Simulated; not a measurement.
# FeF6Rb2La, PBE: a self-consistent calculation at fixed positions

Program: an electronic-structure code (development build), plane waves with its own PAW datasets. The cell is a known structure type with other elements put in, at an estimated volume. It was generated, and needn't be a real material.

## Input

Lengths are in Å, energies in eV and positions fractional. Keys for the starting density, mixing and convergence are left out.

```yaml
crystal:
  lattice:
    - [0.0, 4.294318, 4.294318]
    - [4.294318, 0.0, 4.294318]
    - [4.294318, 4.294318, 0.0]
  atoms:
    - { symbol: Fe, position: [0.0, 0.0, 0.0] }
    - { symbol: F, position: [0.7716, 0.2284, 0.2284] }
    - { symbol: F, position: [0.2284, 0.7716, 0.2284] }
    - { symbol: F, position: [0.2284, 0.7716, 0.7716] }
    - { symbol: F, position: [0.7716, 0.2284, 0.7716] }
    - { symbol: F, position: [0.2284, 0.2284, 0.7716] }
    - { symbol: F, position: [0.7716, 0.7716, 0.2284] }
    - { symbol: Rb, position: [0.25, 0.25, 0.25] }
    - { symbol: Rb, position: [0.75, 0.75, 0.75] }
    - { symbol: La, position: [0.5, 0.5, 0.5] }
kpoints:
  mp_grid: { grid: [4, 4, 4], shift: [0.0, 0.0, 0.0] }
magnetization:
  spin_polarized: false
scf:
  occupations: { method: gaussian, width: 0.0421 }
  lower_state_search: "off"
hamiltonian:
  pseudopotentials: { kind: paw }
  xc: pbe
basis:
  ecutwfc: 420
```

## Result

- Free energy: -22123.6917 eV per cell, -2212.3692 eV per atom (its zero depends on the PAW datasets)
- Energy extrapolated to zero smearing: -22123.6819 eV per cell
- Valence electrons: 87
- k-points at the start of the run: 8
- Spin: not polarised

Electrons near each atom are the smooth valence density's integral over a sphere (radii in Å: Fe 1.40, F 0.96, Rb 1.40, La 1.40). The spheres may overlap, only waves up to 11 Å⁻¹ are summed, and the values aren't ionic charges.

| Atom | Electrons |
|---|---|
| Fe 1 | 16.39 |
| F 2 | 6.73 |
| F 3 | 6.73 |
| F 4 | 6.73 |
| F 5 | 6.73 |
| F 6 | 6.73 |
| F 7 | 6.73 |
| Rb 8 | 7.49 |
| Rb 9 | 7.49 |
| La 10 | 8.39 |

Long-wave Fourier components of the smooth valence density, as its integral over the cell times exp(-iG·r), in electrons:

| h k l | d, Å | Re | Im |
|---|---|---|---|
| 0 0 1 | 4.959 | 12.0 | 0.00 |
| 0 1 0 | 4.959 | 12.0 | 0.00 |
| 1 0 0 | 4.959 | 12.0 | 0.00 |
| 1 1 1 | 4.959 | 12.0 | 0.00 |
| 0 1 1 | 4.294 | 21.0 | 0.00 |
| 1 0 1 | 4.294 | 21.0 | 0.00 |
| 1 1 0 | 4.294 | 21.0 | 0.00 |
| 0 1 -1 | 3.037 | 13.9 | 0.00 |
| 1 0 -1 | 3.037 | 13.9 | 0.00 |
| 1 1 2 | 3.037 | 13.9 | 0.00 |
| 1 2 1 | 3.037 | 13.9 | 0.00 |
| 1 -1 0 | 3.037 | 13.9 | 0.00 |
| 2 1 1 | 3.037 | 13.9 | 0.00 |
| 0 1 2 | 2.590 | 6.09 | 0.00 |

This state isn't known to be the ground state.
